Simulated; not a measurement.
# Ag2As4Ce2, PBE +U: a self-consistent calculation at fixed positions

Program: an electronic-structure code (development build), plane waves with its own PAW datasets. The cell matches entry 1525868 of the Crystallography Open Database, at 0.967 times its volume per atom.

## Input

Lengths are in Å, energies in eV and positions fractional. Keys for the starting density, mixing and convergence are left out.

```yaml
crystal:
  lattice:
    - [4.03286981, 0.0, 0.0]
    - [0.0, 4.03286981, 0.0]
    - [0.0, 0.0, 10.41047508]
  atoms:
    - { symbol: Ag, position: [0.75, 0.25, 0.0] }
    - { symbol: Ag, position: [0.25, 0.75, 0.0] }
    - { symbol: As, position: [0.25, 0.25, 0.1747] }
    - { symbol: As, position: [0.75, 0.75, 0.8253] }
    - { symbol: Ce, position: [0.25, 0.25, 0.7293] }
    - { symbol: Ce, position: [0.75, 0.75, 0.2707] }
    - { symbol: As, position: [0.75, 0.25, 0.5] }
    - { symbol: As, position: [0.25, 0.75, 0.5] }
kpoints:
  mp_grid: { grid: [5, 5, 2], shift: [0.0, 0.0, 0.5] }
magnetization:
  spin_polarized: true
scf:
  occupations: { method: methfessel_paxton, width: 0.0237 }
hamiltonian:
  pseudopotentials: { kind: paw }
  xc: pbe
  hubbard: { projectors: atomic, sites: [{ species: Ce, l: f, u_eff: 5.9 }] }
basis:
  ecutwfc: 420
```

## Result

- Free energy: -47760.8976 eV per cell, -5970.1122 eV per atom (its zero depends on the PAW datasets)
- Energy extrapolated to zero smearing: -47760.8975 eV per cell
- Valence electrons: 122
- k-points at the start of the run: 25 (the crystal's symmetry wasn't imposed)
- Spin: collinear
- Total spin moment of the cell: about 1.8 μB

Electrons near each atom are the smooth valence density's integral over a sphere (radii in Å: Ag 1.40, As 1.40, Ce 1.40). The spheres may overlap, only waves up to 11 Å⁻¹ are summed, and the values aren't ionic charges. The spin moments are the program's own, from other spheres that don't overlap.

| Atom | Electrons | Spin moment, μB |
|---|---|---|
| Ag 1 | 18.21 | -0.01 |
| Ag 2 | 18.21 | -0.01 |
| As 3 | 14.20 | -0.03 |
| As 4 | 14.20 | -0.03 |
| Ce 5 | 9.35 | 0.97 |
| Ce 6 | 9.35 | 0.97 |
| As 7 | 13.96 | -0.03 |
| As 8 | 13.96 | -0.03 |

Long-wave Fourier components of the smooth valence density, as the integral over the cell of the density times exp(-iG·r), in electrons:

| h k l | d, Å | Re | Im |
|---|---|---|---|
| 0 0 1 | 10.411 | 18.0 | 0.00 |
| 0 0 2 | 5.205 | 27.1 | 0.00 |
| 0 1 1 | 3.761 | -8.00 | 0.00 |
| 0 1 -1 | 3.761 | 8.00 | 0.00 |
| 1 0 1 | 3.761 | -8.00 | 0.00 |
| 1 0 -1 | 3.761 | 8.00 | 0.00 |
| 0 0 3 | 3.470 | -11.5 | 0.00 |
| 0 1 2 | 3.188 | -19.6 | 0.00 |
| 0 1 -2 | 3.188 | 19.6 | 0.00 |
| 1 0 2 | 3.188 | -19.6 | 0.00 |
| 1 0 -2 | 3.188 | 19.6 | 0.00 |
| 1 1 0 | 2.852 | 16.0 | 0.00 |
| 1 -1 0 | 2.852 | -16.0 | 0.00 |
| 1 1 1 | 2.750 | -2.97 | 0.00 |

This state isn't known to be the ground state. An open f shell has many self-consistent states, and a run often ends in a higher one.
